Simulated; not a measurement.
# Yb2O4H2, PBE: a self-consistent calculation at fixed positions

Program: an electronic-structure code (development build), plane waves with its own PAW datasets. The cell is a known structure type with other elements put in, at an estimated volume. It was generated, and needn't be a real material. It carries a charge of +1 e.

## Input

Lengths are in Å, energies in eV and positions fractional. Keys for the starting density, mixing and convergence are left out.

```yaml
crystal:
  lattice:
    - [5.43518788, 0.0, 0.0]
    - [0.0, 4.80194067, 0.0]
    - [0.0, 0.0, 3.30608886]
  atoms:
    - { symbol: Yb, position: [0.0, 0.262, 0.0] }
    - { symbol: Yb, position: [0.5, 0.738, 0.5] }
    - { symbol: O, position: [0.345, 0.509, 0.0] }
    - { symbol: O, position: [0.845, 0.491, 0.5] }
    - { symbol: O, position: [0.636, 0.015, 0.0] }
    - { symbol: O, position: [0.136, 0.985, 0.5] }
    - { symbol: H, position: [0.473, 0.215, 0.0] }
    - { symbol: H, position: [0.973, 0.785, 0.5] }
kpoints:
  mp_grid: { grid: [4, 4, 5], shift: [0.5, 0.0, 0.5] }
magnetization:
  spin_polarized: true
scf:
  occupations: { method: fermi_dirac }
hamiltonian:
  pseudopotentials: { kind: paw }
  xc: pbe
total_charge: 1
basis:
  ecutwfc: 420
```

## Result

- Free energy: -29907.6087 eV per cell, -3738.4511 eV per atom (its zero depends on the PAW datasets)
- Energy extrapolated to zero smearing: -29907.4727 eV per cell
- Valence electrons: 73
- k-points at the start of the run: 18
- Spin: collinear
- Total spin moment of the cell: about -2.9 μB

Electrons near each atom are the smooth valence density's integral over a sphere (radii in Å: Yb 1.40, O 0.95, H 0.66). The spheres may overlap, only waves up to 11 Å⁻¹ are summed, and the values aren't ionic charges. The spin moments are the program's own, from other spheres that don't overlap.

| Atom | Electrons | Spin moment, μB |
|---|---|---|
| Yb 1 | 22.10 | -0.96 |
| Yb 2 | 22.10 | -0.96 |
| O 3 | 5.65 | -0.20 |
| O 4 | 5.65 | -0.20 |
| O 5 | 5.64 | -0.13 |
| O 6 | 5.64 | -0.13 |
| H 7 | 0.56 | 0.00 |
| H 8 | 0.56 | 0.00 |

Long-wave Fourier components of the smooth valence density, as the integral over the cell of the density times exp(-iG·r), in electrons:

| h k l | d, Å | Re | Im |
|---|---|---|---|
| 0 1 0 | 4.802 | -2.75 | 0.00 |
| 1 1 0 | 3.599 | 1.02 | -34.3 |
| 1 -1 0 | 3.599 | -1.02 | 34.3 |
| 1 0 1 | 2.825 | 19.9 | -0.84 |
| 1 0 -1 | 2.825 | 19.9 | -0.84 |
| 0 1 1 | 2.723 | 0.00 | -31.7 |
| 0 1 -1 | 2.723 | 0.00 | -31.7 |
| 2 0 0 | 2.718 | 27.2 | -0.25 |
| 1 1 1 | 2.435 | -2.98 | 12.0 |
| 1 1 -1 | 2.435 | -2.98 | 12.0 |
| 1 -1 1 | 2.435 | -2.98 | 12.0 |
| 1 -1 -1 | 2.435 | -2.98 | 12.0 |
| 0 2 0 | 2.401 | -13.5 | 0.00 |
| 2 1 0 | 2.365 | -0.21 | -14.1 |

This state isn't known to be the ground state.
